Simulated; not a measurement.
# H4Ti2Fe2, a composed functional: a self-consistent calculation at fixed positions

Program: an electronic-structure code (development build), plane waves with its own PAW datasets. The cell is strained, with displaced atoms. It was generated, and needn't be a real material.

## Input

Lengths are in Å, energies in eV and positions fractional. Keys for the starting density, mixing and convergence are left out.

```yaml
crystal:
  lattice:
    - [4.727293, -0.053749, 0.156913]
    - [-0.63207, 4.680787, -0.011864]
    - [0.094487, 0.00447, 2.891389]
  atoms:
    - { symbol: H, position: [0.9539, 0.987801, 0.024257], spin: 0.0 }
    - { symbol: Ti, position: [0.261266, 0.234593, 0.527441], spin: 1.0 }
    - { symbol: Ti, position: [0.695773, 0.73261, 0.499689], spin: 1.0 }
    - { symbol: H, position: [0.514063, 0.002687, 0.046829], spin: 0.0 }
    - { symbol: H, position: [0.988933, 0.499149, 0.513719], spin: 0.0 }
    - { symbol: H, position: [0.502494, 0.526403, 0.059511], spin: 0.0 }
    - { symbol: Fe, position: [0.183365, 0.731096, 0.957692], spin: -4.0 }
    - { symbol: Fe, position: [0.798541, 0.259773, 0.937477], spin: 4.0 }
kpoints:
  mp_grid: { grid: [4, 4, 6], shift: [0.0, 0.5, 0.5] }
magnetization:
  spin_polarized: true
scf:
  occupations: { method: fermi_dirac }
hamiltonian:
  pseudopotentials: { kind: paw }
  xc:
    exchange: { pbe: { weight: 1.0, kappa: 0.974, mu: 0.1662 } }
    correlation: { pbe: 1.0 }
basis:
  ecutwfc: 420
```

## Result

- Free energy: -13957.3133 eV per cell, -1744.6642 eV per atom (its zero depends on the PAW datasets)
- Energy extrapolated to zero smearing: -13957.2279 eV per cell
- Valence electrons: 60
- k-points at the start of the run: 48
- Spin: collinear
- Total spin moment of the cell: about -0.6 μB

Electrons near each atom are the smooth valence density's integral over a sphere (radii in Å: H 0.66, Ti 1.40, Fe 1.40). The spheres may overlap, only waves up to 11 Å⁻¹ are summed, and the values aren't ionic charges. The spin moments are the program's own, from other spheres that don't overlap.

| Atom | Electrons | Spin moment, μB |
|---|---|---|
| H 1 | 0.74 | 0.00 |
| Ti 2 | 11.08 | 0.03 |
| Ti 3 | 11.20 | 0.02 |
| H 4 | 0.69 | 0.00 |
| H 5 | 0.71 | 0.00 |
| H 6 | 0.70 | 0.00 |
| Fe 7 | 15.96 | -1.39 |
| Fe 8 | 16.19 | 0.73 |

Long-wave Fourier components of the smooth valence density, as its integral over the cell times exp(-iG·r), in electrons:

| h k l | d, Å | Re | Im |
|---|---|---|---|
| 0 1 0 | 4.673 | -2.60 | 0.10 |
| 1 0 0 | 4.670 | 5.88 | 0.44 |
| 1 -1 0 | 3.573 | -7.95 | 0.13 |
| 1 1 0 | 3.087 | 6.71 | -1.56 |
| 0 0 1 | 2.887 | 8.26 | 8.04 |
| 1 0 1 | 2.531 | 8.20 | 3.01 |
| 0 1 1 | 2.461 | 1.77 | -0.15 |
| 0 1 -1 | 2.451 | -2.88 | 0.91 |
| 1 0 -1 | 2.386 | 8.12 | -2.03 |
| 0 2 0 | 2.337 | -28.2 | -3.59 |
| 2 0 0 | 2.335 | -22.6 | -4.24 |
| 1 -1 1 | 2.299 | -27.2 | -5.85 |
| 1 -2 0 | 2.223 | -1.31 | -0.20 |
| 2 -1 0 | 2.222 | -15.1 | -1.57 |

This state isn't known to be the ground state.
